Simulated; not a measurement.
# O7SrAl4, PBE: a self-consistent calculation at fixed positions

Program: an electronic-structure code (development build), plane waves with its own PAW datasets. The cell is a known structure type with other elements put in, then strained and with its atoms displaced. It was generated, and needn't be a real material.

## Input

Lengths are in Å, energies in eV and positions fractional. Keys for the starting density, mixing and convergence are left out.

```yaml
crystal:
  lattice:
    - [2.513288, 4.406112, -0.036687]
    - [-2.514638, 4.406891, 0.018712]
    - [-0.089684, -2.954548, 8.349582]
  atoms:
    - { symbol: O, position: [0.498618, 0.501733, 0.497396] }
    - { symbol: O, position: [0.32794, 0.954844, 0.791201] }
    - { symbol: O, position: [0.511133, 0.317959, 0.790841] }
    - { symbol: O, position: [0.954926, 0.521032, 0.795065] }
    - { symbol: O, position: [0.48416, 0.044972, 0.205998] }
    - { symbol: O, position: [0.049064, 0.672639, 0.209] }
    - { symbol: O, position: [0.679354, 0.486706, 0.20784] }
    - { symbol: Sr, position: [0.997597, 0.999762, 0.001755] }
    - { symbol: Al, position: [0.571874, 0.568617, 0.714928] }
    - { symbol: Al, position: [0.415126, 0.438372, 0.288347] }
    - { symbol: Al, position: [0.737672, 0.73463, 0.202952] }
    - { symbol: Al, position: [0.259017, 0.265418, 0.792219] }
kpoints:
  mp_grid: { grid: [4, 4, 2], shift: [0.5, 0.0, 0.5] }
magnetization:
  spin_polarized: false
scf:
  occupations: { method: fermi_dirac }
  lower_state_search: "off"
hamiltonian:
  pseudopotentials: { kind: paw }
  xc: pbe
basis:
  ecutwfc: 420
```

## Result

- Free energy: -9671.8765 eV per cell, -805.9897 eV per atom (its zero depends on the PAW datasets)
- Energy extrapolated to zero smearing: -9671.8765 eV per cell
- Valence electrons: 64
- k-points at the start of the run: 16
- Spin: not polarised

Electrons near each atom are the smooth valence density's integral over a sphere (radii in Å: O 0.95, Sr 1.40, Al 1.40). The spheres may overlap, only waves up to 11 Å⁻¹ are summed, and the values aren't ionic charges.

| Atom | Electrons |
|---|---|
| O 1 | 5.77 |
| O 2 | 6.01 |
| O 3 | 6.00 |
| O 4 | 6.02 |
| O 5 | 5.99 |
| O 6 | 6.05 |
| O 7 | 5.97 |
| Sr 8 | 7.98 |
| Al 9 | 4.12 |
| Al 10 | 4.41 |
| Al 11 | 8.41 |
| Al 12 | 8.56 |

Long-wave Fourier components of the smooth valence density, as the integral over the cell of the density times exp(-iG·r), in electrons:

| h k l | d, Å | Re | Im |
|---|---|---|---|
| 0 0 1 | 8.342 | 12.1 | -0.18 |
| 1 1 -1 | 4.343 | -6.35 | 0.55 |
| 0 1 0 | 4.315 | -6.45 | 0.24 |
| 1 0 0 | 4.286 | -6.49 | -0.21 |
| 0 0 2 | 4.171 | -20.0 | 0.02 |
| 1 1 0 | 4.151 | 3.48 | 0.38 |
| 1 0 -1 | 4.149 | 4.27 | 0.46 |
| 0 1 -1 | 4.102 | 4.12 | -0.40 |
| 0 1 1 | 3.610 | 15.7 | 0.37 |
| 1 1 -2 | 3.610 | 16.4 | -0.03 |
| 1 0 1 | 3.546 | 15.5 | -0.08 |
| 1 0 -2 | 3.325 | 1.98 | 0.25 |
| 1 1 1 | 3.301 | 1.07 | -0.30 |
| 0 1 -2 | 3.263 | 1.93 | 0.38 |

This state isn't known to be the ground state.
